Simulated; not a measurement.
# Ga3Ta, HSE06: a self-consistent calculation at fixed positions

Program: an electronic-structure code (development build), plane waves with its own PAW datasets. The cell matches entry 1522508 of the Crystallography Open Database, at 0.980 times its volume per atom.

## Input

Lengths are in Å, energies in eV and positions fractional. Keys for the starting density, mixing and convergence are left out.

```yaml
crystal:
  lattice:
    - [0.0, 3.764514, 0.0]
    - [3.764514, 0.0, 0.0]
    - [1.882257, 1.882257, -4.439941]
  atoms:
    - { symbol: Ga, position: [0.5, 0.5, 0.0] }
    - { symbol: Ta, position: [0.0, 0.0, 0.0] }
    - { symbol: Ga, position: [0.75, 0.25, 0.5] }
    - { symbol: Ga, position: [0.25, 0.75, 0.5] }
kpoints:
  mp_grid: { grid: [3, 3, 3], shift: [0, 0, 0] }
magnetization:
  spin_polarized: false
scf:
  occupations: { method: fermi_dirac, width: 0.0164 }
hamiltonian:
  pseudopotentials: { kind: paw }
  xc: hse06
basis:
  ecutwfc: 420
```

## Result

The hybrid ran on the mesh above. Its free energy and density were then corrected to a 5×5×4 mesh, by adding the change that a PBE run showed between the two meshes.

- Free energy: -21283.9972 eV per cell, -5320.9993 eV per atom (its zero depends on the PAW datasets)
- Valence electrons: 52
- k-points at the start of the run: 6
- Spin: not polarised

Electrons near each atom are the smooth valence density's integral over a sphere (radii in Å: Ga 1.40, Ta 1.40). The spheres may overlap, only waves up to 11 Å⁻¹ are summed, and the values aren't ionic charges.

| Atom | Electrons |
|---|---|
| Ga 1 | 12.29 |
| Ta 2 | 11.22 |
| Ga 3 | 12.20 |
| Ga 4 | 12.20 |

Long-wave Fourier components of the smooth valence density, as its integral over the cell times exp(-iG·r), in electrons:

| h k l | d, Å | Re | Im |
|---|---|---|---|
| 0 0 1 | 4.440 | -1.48 | 0.00 |
| 0 1 0 | 3.466 | -2.08 | 0.00 |
| 1 0 0 | 3.466 | -2.08 | 0.00 |
| 0 1 1 | 3.466 | -2.08 | 0.00 |
| 1 0 1 | 3.466 | -2.08 | 0.00 |
| 1 1 1 | 2.662 | -2.88 | 0.00 |
| 1 -1 0 | 2.662 | -2.88 | 0.00 |
| 0 1 -1 | 2.327 | -3.35 | 0.00 |
| 1 0 -1 | 2.327 | -3.35 | 0.00 |
| 0 1 2 | 2.327 | -3.35 | 0.00 |
| 1 0 2 | 2.327 | -3.35 | 0.00 |
| 1 1 0 | 2.283 | 27.3 | 0.00 |
| 1 -1 1 | 2.283 | 27.3 | 0.00 |
| 1 -1 -1 | 2.283 | 27.3 | 0.00 |

This state isn't known to be the ground state.
